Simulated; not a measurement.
# PF2Fe, PBE +U: a self-consistent calculation at fixed positions

Program: an electronic-structure code (development build), plane waves with its own PAW datasets. The cell is a known structure type with other elements put in, then strained and with its atoms displaced. It was generated, and needn't be a real material.

## Input

Lengths are in Å, energies in eV and positions fractional. Keys for the starting density, mixing and convergence are left out.

```yaml
crystal:
  lattice:
    - [3.095388, 0.060233, -0.039755]
    - [-1.495531, 2.585719, -0.03007]
    - [-1.611366, 0.724228, 6.39104]
  atoms:
    - { symbol: P, position: [0.970427, 0.998179, 0.997389] }
    - { symbol: F, position: [0.053932, 0.844009, 0.31185] }
    - { symbol: F, position: [0.887666, 0.120037, 0.658112] }
    - { symbol: Fe, position: [0.541747, 0.568727, 0.49584] }
kpoints:
  mp_grid: { grid: [7, 7, 3], shift: [0.5, 0.0, 0.0] }
magnetization:
  spin_polarized: true
scf:
  occupations: { method: fermi_dirac }
hamiltonian:
  pseudopotentials: { kind: paw }
  xc: pbe
  hubbard:
    projectors: all-electron-ortho-atomic
    sites: [{ species: Fe, l: d, u_eff: 2.25 }]
basis:
  ecutwfc: 420
```

## Result

- Free energy: -6848.8930 eV per cell, -1712.2233 eV per atom (its zero depends on the PAW datasets)
- Energy extrapolated to zero smearing: -6848.8643 eV per cell
- Valence electrons: 35
- k-points at the start of the run: 74
- Spin: collinear
- Total spin moment of the cell: about 3.6 μB

Electrons near each atom are the smooth valence density's integral over a sphere (radii in Å: P 1.39, F 0.96, Fe 1.40). The spheres may overlap, only waves up to 11 Å⁻¹ are summed, and the values aren't ionic charges. The spin moments are the program's own, from other spheres that don't overlap.

| Atom | Electrons | Spin moment, μB |
|---|---|---|
| P 1 | 4.07 | 0.00 |
| F 2 | 6.75 | 0.06 |
| F 3 | 6.78 | 0.08 |
| Fe 4 | 15.78 | 2.93 |

Eigenvalues of the Hubbard occupation matrices (spin up; spin down):

- Fe 4 3d: 0.99 0.99 0.99 1.00 1.00; 0.04 0.07 0.08 0.42 0.97

Long-wave Fourier components of the smooth valence density, as its integral over the cell times exp(-iG·r), in electrons:

| h k l | d, Å | Re | Im |
|---|---|---|---|
| 0 0 1 | 6.383 | -16.7 | -0.88 |
| 0 0 2 | 3.192 | 7.64 | -0.48 |
| 1 0 0 | 2.666 | -0.61 | 4.59 |
| 1 0 -1 | 2.634 | 11.6 | -2.81 |
| 0 1 0 | 2.602 | -2.05 | 5.11 |
| 1 -1 -1 | 2.594 | -1.49 | -1.54 |
| 1 -1 0 | 2.523 | 12.7 | 2.03 |
| 0 1 1 | 2.498 | 13.8 | -3.24 |
| 0 1 -1 | 2.330 | 0.42 | -4.48 |
| 1 0 1 | 2.317 | 2.70 | -4.28 |
| 1 -1 -2 | 2.299 | 1.96 | 2.19 |
| 1 0 -2 | 2.255 | -16.4 | 3.06 |
| 1 -1 1 | 2.159 | -16.5 | -3.02 |
| 0 0 3 | 2.128 | -0.25 | 1.71 |

This state isn't known to be the ground state.
